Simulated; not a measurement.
# P2Ni2Eu, r2SCAN: a self-consistent calculation at fixed positions

Program: an electronic-structure code (development build), plane waves with its own PAW datasets. The cell is strained, with displaced atoms. It was generated, and needn't be a real material.

## Input

Lengths are in Å, energies in eV and positions fractional. Keys for the starting density, mixing and convergence are left out.

```yaml
crystal:
  lattice:
    - [-0.017312, 3.822095, -0.043562]
    - [3.954197, -0.017312, -0.042251]
    - [2.019239, 1.954765, -4.655556]
  atoms:
    - { symbol: P, position: [0.366881, 0.402521, 0.196197] }
    - { symbol: P, position: [0.605577, 0.672993, 0.770389] }
    - { symbol: Ni, position: [0.784772, 0.274682, 0.508795] }
    - { symbol: Ni, position: [0.232491, 0.774085, 0.500328] }
    - { symbol: Eu, position: [0.013967, 0.033559, 0.98339] }
kpoints:
  mp_grid: { grid: [5, 5, 4], shift: [0.0, 0.0, 0.5] }
magnetization:
  spin_polarized: false
scf:
  occupations: { method: fermi_dirac }
  lower_state_search: standard
hamiltonian:
  pseudopotentials: { kind: paw }
  xc: r2scan
basis:
  ecutwfc: 500
```

## Result

- Free energy: -21985.9219 eV per cell, -4397.1844 eV per atom (its zero depends on the PAW datasets)
- Energy extrapolated to zero smearing: -21985.8718 eV per cell
- Valence electrons: 63
- k-points at the start of the run: 50
- Spin: not polarised

Electrons near each atom are the smooth valence density's integral over a sphere (radii in Å: P 1.39, Ni 1.38, Eu 1.40). The spheres may overlap, only waves up to 11 Å⁻¹ are summed, and the values aren't ionic charges.

| Atom | Electrons |
|---|---|
| P 1 | 5.38 |
| P 2 | 5.47 |
| Ni 3 | 18.15 |
| Ni 4 | 18.06 |
| Eu 5 | 14.94 |

Long-wave Fourier components of the smooth valence density, as the integral over the cell of the density times exp(-iG·r), in electrons:

| h k l | d, Å | Re | Im |
|---|---|---|---|
| 0 0 1 | 4.611 | -17.4 | 2.43 |
| 0 1 1 | 3.663 | 7.60 | -0.75 |
| 0 1 0 | 3.605 | 7.68 | -1.57 |
| 1 0 1 | 3.559 | 1.49 | -0.13 |
| 1 0 0 | 3.502 | 12.2 | -1.54 |
| 1 -1 0 | 2.760 | -14.2 | -0.52 |
| 1 1 1 | 2.735 | -13.6 | 4.20 |
| 0 1 2 | 2.453 | 6.91 | 0.25 |
| 1 0 2 | 2.422 | 13.4 | 0.51 |
| 0 1 -1 | 2.401 | 7.60 | -2.64 |
| 1 1 2 | 2.385 | 30.9 | -6.76 |
| 1 -1 1 | 2.370 | 30.9 | 3.40 |
| 1 0 -1 | 2.369 | 4.81 | -1.36 |
| 1 -1 -1 | 2.367 | 31.5 | 3.28 |

This state isn't known to be the ground state. Spin polarisation was switched off, and a magnetic state may lie much lower.
